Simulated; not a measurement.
# Ga6Dy10, PBE: a self-consistent calculation at fixed positions

Program: an electronic-structure code (development build), plane waves with its own PAW datasets. The cell is strained, with displaced atoms. It was generated, and needn't be a real material.

## Input

Lengths are in Å, energies in eV and positions fractional. Keys for the starting density, mixing and convergence are left out.

```yaml
crystal:
  lattice:
    - [-0.137474, 7.645377, 0.089612]
    - [7.731852, -0.137474, 0.064825]
    - [3.738192, 3.672395, -7.011478]
  atoms:
    - { symbol: Ga, position: [0.264994, 0.245032, 0.499373] }
    - { symbol: Ga, position: [0.749495, 0.738264, 0.49711] }
    - { symbol: Ga, position: [0.857873, 0.342549, 0.007502] }
    - { symbol: Ga, position: [0.398469, 0.137594, 0.997732] }
    - { symbol: Ga, position: [0.108891, 0.64769, 0.99729] }
    - { symbol: Ga, position: [0.639426, 0.895529, 0.976005] }
    - { symbol: Dy, position: [0.828196, 0.335842, 0.682358] }
    - { symbol: Dy, position: [0.381624, 0.477733, 0.67837] }
    - { symbol: Dy, position: [0.485089, 0.966475, 0.695411] }
    - { symbol: Dy, position: [0.969015, 0.820349, 0.699753] }
    - { symbol: Dy, position: [0.651147, 0.527734, 0.295387] }
    - { symbol: Dy, position: [0.140376, 0.648145, 0.328331] }
    - { symbol: Dy, position: [0.077235, 0.177732, 0.292077] }
    - { symbol: Dy, position: [0.528132, 0.031811, 0.323874] }
    - { symbol: Dy, position: [0.990958, 0.995228, 0.009621] }
    - { symbol: Dy, position: [0.490634, 0.50337, 0.029924] }
kpoints:
  mp_grid: { grid: [3, 3, 3], shift: [0.0, 0.0, 0.0] }
magnetization:
  spin_polarized: false
scf:
  occupations: { method: fermi_dirac }
  lower_state_search: "off"
hamiltonian:
  pseudopotentials: { kind: paw }
  xc: pbe
basis:
  ecutwfc: 420
```

## Result

- Free energy: -128722.7635 eV per cell, -8045.1727 eV per atom (its zero depends on the PAW datasets)
- Energy extrapolated to zero smearing: -128719.1246 eV per cell
- Valence electrons: 278
- k-points at the start of the run: 14
- Spin: not polarised

Electrons near each atom are the smooth valence density's integral over a sphere (radii in Å: Ga 1.40, Dy 1.40). The spheres may overlap, only waves up to 11 Å⁻¹ are summed, and the values aren't ionic charges.

| Atom | Electrons |
|---|---|
| Ga 1 | 12.09 |
| Ga 2 | 12.09 |
| Ga 3 | 12.01 |
| Ga 4 | 12.08 |
| Ga 5 | 12.02 |
| Ga 6 | 12.11 |
| Dy 7 | 17.94 |
| Dy 8 | 17.92 |
| Dy 9 | 17.92 |
| Dy 10 | 17.88 |
| Dy 11 | 17.95 |
| Dy 12 | 17.92 |
| Dy 13 | 17.89 |
| Dy 14 | 17.93 |
| Dy 15 | 17.91 |
| Dy 16 | 17.97 |

Long-wave Fourier components of the smooth valence density, as its integral over the cell times exp(-iG·r), in electrons:

| h k l | d, Å | Re | Im |
|---|---|---|---|
| 0 0 1 | 7.087 | 6.33 | -3.07 |
| 0 1 0 | 6.834 | -1.72 | -1.47 |
| 1 0 0 | 6.793 | -7.54 | 4.88 |
| 0 1 1 | 6.736 | 0.47 | 4.44 |
| 1 0 1 | 6.660 | -4.17 | 2.09 |
| 1 -1 0 | 5.534 | 15.2 | -8.10 |
| 1 1 1 | 5.338 | 16.0 | 7.33 |
| 1 -1 -1 | 4.372 | -1.10 | 10.5 |
| 1 -1 1 | 4.351 | -2.75 | -4.40 |
| 1 1 0 | 4.323 | -5.46 | 7.42 |
| 1 1 2 | 4.206 | -8.26 | -10.2 |
| 0 1 -1 | 4.062 | 12.6 | -7.40 |
| 1 0 -1 | 4.061 | 12.3 | 7.04 |
| 0 1 2 | 4.000 | -2.61 | 10.2 |

This state isn't known to be the ground state.
